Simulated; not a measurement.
# Au2Tl2F8, a composed functional: a self-consistent calculation at fixed positions

Program: an electronic-structure code (development build), plane waves with its own PAW datasets. The cell is a known structure type with other elements put in, at an estimated volume. It was generated, and needn't be a real material.

## Input

Lengths are in Å, energies in eV and positions fractional. Keys for the starting density, mixing and convergence are left out.

```yaml
crystal:
  lattice:
    - [0.0, 4.944538, 0.0]
    - [5.219565, -2.472269, 0.0]
    - [1.721183, 0.0, -8.035422]
  atoms:
    - { symbol: Au, position: [0.0, 0.5, 0.5] }
    - { symbol: Au, position: [0.5, 0.5, 0.0] }
    - { symbol: Tl, position: [0.226, 0.0, 0.75] }
    - { symbol: Tl, position: [0.774, 0.0, 0.25] }
    - { symbol: F, position: [0.7956, 0.124, 0.57] }
    - { symbol: F, position: [0.6716, 0.876, 0.93] }
    - { symbol: F, position: [0.2044, 0.876, 0.43] }
    - { symbol: F, position: [0.3284, 0.124, 0.07] }
    - { symbol: F, position: [0.7211, 0.5388, 0.645] }
    - { symbol: F, position: [0.1823, 0.4612, 0.855] }
    - { symbol: F, position: [0.2789, 0.4612, 0.355] }
    - { symbol: F, position: [0.8177, 0.5388, 0.145] }
kpoints:
  mp_grid: { grid: [4, 4, 3], shift: [0.0, 0.0, 0.5] }
magnetization:
  spin_polarized: false
scf:
  occupations: { method: fermi_dirac }
  lower_state_search: "off"
hamiltonian:
  pseudopotentials: { kind: paw }
  xc: { exchange: { b88: 0.75, pbe: 0.25 }, correlation: pbe }
basis:
  ecutwfc: 420
```

## Result

- Free energy: -55782.9631 eV per cell, -4648.5803 eV per atom (its zero depends on the PAW datasets)
- Energy extrapolated to zero smearing: -55782.9631 eV per cell
- Valence electrons: 120
- k-points at the start of the run: 17
- Spin: not polarised

Electrons near each atom are the smooth valence density's integral over a sphere (radii in Å: Au 1.40, Tl 1.40, F 0.96). The spheres may overlap, only waves up to 11 Å⁻¹ are summed, and the values aren't ionic charges.

| Atom | Electrons |
|---|---|
| Au 1 | 18.29 |
| Au 2 | 18.29 |
| Tl 3 | 11.11 |
| Tl 4 | 11.11 |
| F 5 | 6.69 |
| F 6 | 6.69 |
| F 7 | 6.69 |
| F 8 | 6.69 |
| F 9 | 6.68 |
| F 10 | 6.68 |
| F 11 | 6.68 |
| F 12 | 6.68 |

Long-wave Fourier components of the smooth valence density, as its integral over the cell times exp(-iG·r), in electrons:

| h k l | d, Å | Re | Im |
|---|---|---|---|
| 0 1 0 | 5.104 | -17.7 | 0.00 |
| 1 0 0 | 4.450 | 3.36 | 0.00 |
| 1 -1 0 | 4.450 | 3.36 | 0.00 |
| 1 0 1 | 4.053 | -24.8 | 0.00 |
| 1 -1 -1 | 4.053 | 24.8 | 0.00 |
| 0 0 2 | 4.018 | 19.8 | 0.00 |
| 1 0 -1 | 3.750 | -37.3 | 0.00 |
| 1 -1 1 | 3.750 | 37.3 | 0.00 |
| 0 1 2 | 3.538 | -33.0 | 0.00 |
| 1 0 2 | 3.127 | 16.8 | 0.00 |
| 1 -1 -2 | 3.127 | 16.8 | 0.00 |
| 0 1 -2 | 2.878 | -14.2 | 0.00 |
| 1 0 -2 | 2.855 | -23.8 | 0.00 |
| 1 -1 2 | 2.855 | -23.8 | 0.00 |

This state isn't known to be the ground state.
